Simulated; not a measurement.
# Tl4FeSe7, r2SCAN: a self-consistent calculation at fixed positions

Program: an electronic-structure code (development build), plane waves with its own PAW datasets. The cell is a slab in vacuum. It was generated, and needn't be a real material.

## Input

Lengths are in Å, energies in eV and positions fractional. Keys for the starting density, mixing and convergence are left out.

```yaml
crystal:
  lattice:
    - [4.119674, 0.0, 0.0]
    - [0.099953, -12.290039, 0.0]
    - [0.0, 0.0, 16.602445]
  atoms:
    - { symbol: Tl, position: [0.083047, 0.089816, 0.036029] }
    - { symbol: Tl, position: [0.575179, 0.009755, 0.237432] }
    - { symbol: Tl, position: [0.068147, 0.410117, 0.193135] }
    - { symbol: Tl, position: [0.566177, 0.687095, 0.080916] }
    - { symbol: Fe, position: [0.583776, 0.611999, 0.328734] }
    - { symbol: Se, position: [0.578055, 0.413376, 0.305546] }
    - { symbol: Se, position: [0.558616, 0.819152, 0.352921] }
    - { symbol: Se, position: [0.075665, 0.900657, 0.14123] }
    - { symbol: Se, position: [0.590571, 0.189516, 0.127864] }
    - { symbol: Se, position: [0.063287, 0.62657, 0.213651] }
    - { symbol: Se, position: [0.557915, 0.471158, 0.05379] }
    - { symbol: Se, position: [0.06325, 0.117413, 0.326767] }
kpoints:
  mp_grid: { grid: [5, 2, 1], shift: [0.5, 0.0, 0.0] }
magnetization:
  spin_polarized: false
scf:
  occupations: { method: fermi_dirac }
  lower_state_search: "off"
hamiltonian:
  pseudopotentials: { kind: paw }
  xc: r2scan
basis:
  ecutwfc: 500
```

## Result

- Free energy: -88662.1173 eV per cell, -7388.5098 eV per atom (its zero depends on the PAW datasets)
- Energy extrapolated to zero smearing: -88661.8869 eV per cell
- Valence electrons: 180
- k-points at the start of the run: 6
- Spin: not polarised

Electrons near each atom are the smooth valence density's integral over a sphere (radii in Å: Tl 1.40, Fe 1.40, Se 1.40). The spheres may overlap, only waves up to 11 Å⁻¹ are summed, and the values aren't ionic charges.

| Atom | Electrons |
|---|---|
| Tl 1 | 11.19 |
| Tl 2 | 11.12 |
| Tl 3 | 11.17 |
| Tl 4 | 11.17 |
| Fe 5 | 15.04 |
| Se 6 | 14.91 |
| Se 7 | 14.70 |
| Se 8 | 14.81 |
| Se 9 | 14.85 |
| Se 10 | 14.87 |
| Se 11 | 14.79 |
| Se 12 | 14.72 |

Long-wave Fourier components of the smooth valence density, as its integral over the cell times exp(-iG·r), in electrons:

| h k l | d, Å | Re | Im |
|---|---|---|---|
| 0 0 1 | 16.602 | 38.4 | -133 |
| 0 1 0 | 12.290 | -7.28 | 5.94 |
| 0 1 1 | 9.878 | 6.01 | -2.30 |
| 0 1 -1 | 9.878 | -7.75 | -15.4 |
| 0 0 2 | 8.301 | -41.7 | -21.4 |
| 0 1 2 | 6.879 | -2.19 | -7.17 |
| 0 1 -2 | 6.879 | 13.5 | -2.86 |
| 0 2 0 | 6.145 | 20.9 | -19.2 |
| 0 2 1 | 5.763 | -1.10 | -21.4 |
| 0 2 -1 | 5.763 | 21.5 | 7.38 |
| 0 0 3 | 5.534 | 26.0 | -13.9 |
| 0 1 3 | 5.046 | -5.66 | -6.99 |
| 0 1 -3 | 5.046 | -11.4 | 9.29 |
| 0 2 2 | 4.939 | -6.71 | -4.37 |

This state isn't known to be the ground state.
